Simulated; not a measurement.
# Zn2Cr4S7Se, r2SCAN: a self-consistent calculation at fixed positions

Program: an electronic-structure code (development build), plane waves with its own PAW datasets. The cell is a crystal's, with a point defect. It was generated, and needn't be a real material.

## Input

Lengths are in Å, energies in eV and positions fractional. Keys for the starting density, mixing and convergence are left out.

```yaml
crystal:
  lattice:
    - [-0.086511, 5.174116, 5.082013]
    - [5.155396, -0.029739, 5.025241]
    - [5.201468, 5.163416, -0.075811]
  atoms:
    - { symbol: Zn, position: [0.101876, 0.119465, 0.127144] }
    - { symbol: Zn, position: [0.860772, 0.900707, 0.851907] }
    - { symbol: Cr, position: [0.5193, 0.491108, 0.485033] }
    - { symbol: Cr, position: [0.99242, 0.489213, 0.505087] }
    - { symbol: Cr, position: [0.484723, 0.52114, 0.995123] }
    - { symbol: Cr, position: [0.495323, 0.998985, 0.502522] }
    - { symbol: S, position: [0.257972, 0.266162, 0.249496] }
    - { symbol: S, position: [0.249569, 0.730964, 0.745894] }
    - { symbol: S, position: [0.267454, 0.245652, 0.713179] }
    - { symbol: S, position: [0.741987, 0.299938, 0.734332] }
    - { symbol: S, position: [0.712514, 0.253823, 0.263542] }
    - { symbol: Se, position: [0.754146, 0.738509, 0.733399] }
    - { symbol: S, position: [0.268115, 0.751564, 0.241388] }
    - { symbol: S, position: [0.729815, 0.757121, 0.26724] }
kpoints:
  mp_grid: { grid: [3, 3, 3], shift: [0.5, 0.0, 0.5] }
magnetization:
  spin_polarized: false
scf:
  occupations: { method: fermi_dirac }
  lower_state_search: "off"
hamiltonian:
  pseudopotentials: { kind: paw }
  xc: r2scan
basis:
  ecutwfc: 500
```

## Result

- Free energy: -32005.0674 eV per cell, -2286.0762 eV per atom (its zero depends on the PAW datasets)
- Energy extrapolated to zero smearing: -32004.7108 eV per cell
- Valence electrons: 138
- k-points at the start of the run: 14
- Spin: not polarised

Electrons near each atom are the smooth valence density's integral over a sphere (radii in Å: Zn 1.40, Cr 1.40, S 1.32, Se 1.40). The spheres may overlap, only waves up to 11 Å⁻¹ are summed, and the values aren't ionic charges.

| Atom | Electrons |
|---|---|
| Zn 1 | 11.31 |
| Zn 2 | 11.36 |
| Cr 3 | 13.11 |
| Cr 4 | 13.20 |
| Cr 5 | 13.12 |
| Cr 6 | 13.18 |
| S 7 | 5.32 |
| S 8 | 5.29 |
| S 9 | 5.35 |
| S 10 | 5.44 |
| S 11 | 5.39 |
| Se 12 | 15.22 |
| S 13 | 5.35 |
| S 14 | 5.31 |

Long-wave Fourier components of the smooth valence density, as its integral over the cell times exp(-iG·r), in electrons:

| h k l | d, Å | Re | Im |
|---|---|---|---|
| 1 0 0 | 6.022 | -12.1 | 11.6 |
| 0 0 1 | 6.007 | -14.7 | 9.96 |
| 0 1 0 | 5.935 | -11.4 | 8.80 |
| 1 1 1 | 5.890 | 14.4 | -10.2 |
| 0 1 1 | 5.220 | -8.99 | 1.10 |
| 1 0 1 | 5.184 | -10.2 | -1.88 |
| 1 1 0 | 5.090 | -6.88 | -3.05 |
| 1 -1 0 | 3.693 | 26.6 | 1.50 |
| 1 0 -1 | 3.692 | 27.1 | -5.58 |
| 1 1 2 | 3.664 | -10.0 | 0.51 |
| 0 1 -1 | 3.639 | 27.0 | 1.69 |
| 2 1 1 | 3.625 | -9.40 | -2.23 |
| 1 2 1 | 3.599 | -9.72 | -1.64 |
| 1 -1 -1 | 3.167 | 27.4 | -1.69 |

This state isn't known to be the ground state.
